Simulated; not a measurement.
# LuPb4Cl2O2H2, a composed functional: a self-consistent calculation at fixed positions

Program: an electronic-structure code (development build), plane waves with its own PAW datasets. The cell is a stack of two films. It was generated, and needn't be a real material.

## Input

Lengths are in Å, energies in eV and positions fractional. Keys for the starting density, mixing and convergence are left out.

```yaml
crystal:
  lattice:
    - [3.834118, 0.041367, -0.014837]
    - [1.844172, -6.791266, 0.010302]
    - [-0.036687, -0.024868, 9.604512]
  atoms:
    - { symbol: Lu, position: [0.215221, 0.737591, 0.05535] }
    - { symbol: Pb, position: [0.461755, 0.114563, 0.181658] }
    - { symbol: Pb, position: [0.869331, 0.499979, 0.305502] }
    - { symbol: Pb, position: [0.598878, 0.63039, 0.851582] }
    - { symbol: Pb, position: [0.31328, 0.160523, 0.731344] }
    - { symbol: Cl, position: [0.012886, 0.802415, 0.609464] }
    - { symbol: Cl, position: [0.269636, 0.252641, 0.446837] }
    - { symbol: O, position: [0.706412, 0.355722, 0.698656] }
    - { symbol: O, position: [0.175401, 0.444162, 0.912765] }
    - { symbol: H, position: [0.665772, 0.396547, 0.577155] }
    - { symbol: H, position: [0.604022, 0.637149, 0.453112] }
kpoints:
  mp_grid: { grid: [5, 3, 2], shift: [0.0, 0.0, 0.5] }
magnetization:
  spin_polarized: false
scf:
  occupations: { method: gaussian, width: 0.0632 }
  lower_state_search: "off"
hamiltonian:
  pseudopotentials: { kind: paw }
  xc: { exchange: { rpbe: 0.66, slater: 0.34 }, correlation: pbe }
basis:
  ecutwfc: 420
```

## Result

- Free energy: -65030.5556 eV per cell, -5911.8687 eV per atom (its zero depends on the PAW datasets)
- Energy extrapolated to zero smearing: -65030.5481 eV per cell
- Valence electrons: 109
- k-points at the start of the run: 15
- Spin: not polarised

Electrons near each atom are the smooth valence density's integral over a sphere (radii in Å: Lu 1.40, Pb 1.40, Cl 1.28, O 0.95, H 0.66). The spheres may overlap, only waves up to 11 Å⁻¹ are summed, and the values aren't ionic charges.

| Atom | Electrons |
|---|---|
| Lu 1 | 22.93 |
| Pb 2 | 11.91 |
| Pb 3 | 12.10 |
| Pb 4 | 12.10 |
| Pb 5 | 11.87 |
| Cl 6 | 6.12 |
| Cl 7 | 6.30 |
| O 8 | 5.64 |
| O 9 | 5.50 |
| H 10 | 0.62 |
| H 11 | 0.59 |

Long-wave Fourier components of the smooth valence density, as its integral over the cell times exp(-iG·r), in electrons:

| h k l | d, Å | Re | Im |
|---|---|---|---|
| 0 0 1 | 9.604 | 19.7 | 1.91 |
| 0 1 0 | 6.811 | -14.8 | 6.91 |
| 0 1 1 | 5.569 | 0.50 | 22.4 |
| 0 1 -1 | 5.542 | -6.77 | 25.5 |
| 0 0 2 | 4.802 | -7.60 | -7.69 |
| 0 1 2 | 3.934 | 3.44 | 3.17 |
| 0 1 -2 | 3.915 | -6.89 | 46.0 |
| 1 0 0 | 3.711 | -5.31 | -20.7 |
| 1 1 0 | 3.670 | -4.56 | -2.00 |
| 1 0 -1 | 3.472 | -3.60 | -12.5 |
| 1 0 1 | 3.451 | -6.64 | -23.3 |
| 1 1 -1 | 3.435 | 9.21 | 0.84 |
| 1 1 1 | 3.421 | 19.7 | 8.53 |
| 0 2 0 | 3.405 | -17.6 | -16.7 |

This state isn't known to be the ground state.
